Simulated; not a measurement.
# O8Be6Sr2, a composed functional: a self-consistent calculation at fixed positions

Program: an electronic-structure code (development build), plane waves with its own PAW datasets. The cell is a known structure type with other elements put in, at an estimated volume, with no exact symmetry. It was generated, and needn't be a real material.

## Input

Lengths are in Å, energies in eV and positions fractional. Keys for the starting density, mixing and convergence are left out.

```yaml
crystal:
  lattice:
    - [4.59994438, -0.01711797, 0.0257323]
    - [-2.31479647, 4.08466802, -0.0566354]
    - [0.04999764, -0.09819722, 9.03839246]
  atoms:
    - { symbol: O, position: [0.674461, 0.312435, 0.240871] }
    - { symbol: O, position: [0.346786, 0.688241, 0.749988] }
    - { symbol: Be, position: [0.011209, 0.981297, 0.994016] }
    - { symbol: Be, position: [0.028202, 0.999786, 0.47636] }
    - { symbol: O, position: [0.657901, 0.981731, 0.998895] }
    - { symbol: O, position: [0.390135, 0.334385, 0.489126] }
    - { symbol: O, position: [0.021001, 0.686837, 0.0346] }
    - { symbol: O, position: [0.573174, 0.960689, 0.491317] }
    - { symbol: O, position: [0.329173, 0.348341, 0.000446] }
    - { symbol: O, position: [0.021655, 0.645053, 0.487137] }
    - { symbol: Sr, position: [0.312105, 0.672582, 0.258328] }
    - { symbol: Sr, position: [0.704167, 0.333344, 0.757087] }
    - { symbol: Be, position: [0.342223, 0.65445, 0.579467] }
    - { symbol: Be, position: [0.337674, 0.663582, 0.926166] }
    - { symbol: Be, position: [0.663514, 0.30258, 0.071469] }
    - { symbol: Be, position: [0.659868, 0.335968, 0.419025] }
kpoints:
  mp_grid: { grid: [5, 5, 2], shift: [0.5, 0.0, 0.5] }
magnetization:
  spin_polarized: false
scf:
  occupations: { method: fermi_dirac }
  lower_state_search: "off"
hamiltonian:
  pseudopotentials: { kind: paw }
  xc: { exchange: { slater: 0.43, b88: 0.57 }, correlation: lyp }
basis:
  ecutwfc: 420
```

## Result

- Free energy: -12020.4505 eV per cell, -751.2782 eV per atom (its zero depends on the PAW datasets)
- Energy extrapolated to zero smearing: -12020.4505 eV per cell
- Valence electrons: 80
- k-points at the start of the run: 25
- Spin: not polarised

Electrons near each atom are the smooth valence density's integral over a sphere (radii in Å: O 0.95, Be 1.31, Sr 1.40). The spheres may overlap, only waves up to 11 Å⁻¹ are summed, and the values aren't ionic charges.

| Atom | Electrons |
|---|---|
| O 1 | 5.81 |
| O 2 | 5.80 |
| Be 3 | 4.57 |
| Be 4 | 2.93 |
| O 5 | 5.86 |
| O 6 | 5.91 |
| O 7 | 5.84 |
| O 8 | 5.79 |
| O 9 | 5.80 |
| O 10 | 5.83 |
| Sr 11 | 8.16 |
| Sr 12 | 8.04 |
| Be 13 | 4.74 |
| Be 14 | 4.41 |
| Be 15 | 4.28 |
| Be 16 | 5.39 |

Long-wave Fourier components of the smooth valence density, as the integral over the cell of the density times exp(-iG·r), in electrons:

| h k l | d, Å | Re | Im |
|---|---|---|---|
| 0 0 1 | 9.036 | 0.29 | -2.71 |
| 0 0 2 | 4.518 | 12.3 | 1.00 |
| 0 1 0 | 4.075 | -10.8 | 2.23 |
| 1 -1 0 | 4.018 | -17.3 | -0.74 |
| 1 0 0 | 3.994 | -13.6 | -2.25 |
| 0 1 -1 | 3.745 | 0.59 | -0.93 |
| 1 -1 1 | 3.699 | 0.62 | 3.28 |
| 0 1 1 | 3.685 | 1.47 | -0.23 |
| 1 0 -1 | 3.654 | 4.35 | 2.72 |
| 1 0 1 | 3.651 | 2.02 | 0.54 |
| 1 -1 -1 | 3.644 | 4.78 | 1.29 |
| 0 1 -2 | 3.059 | 7.21 | 0.96 |
| 1 -1 2 | 3.033 | 8.56 | -0.93 |
| 0 0 3 | 3.012 | -1.14 | -5.64 |

This state isn't known to be the ground state.
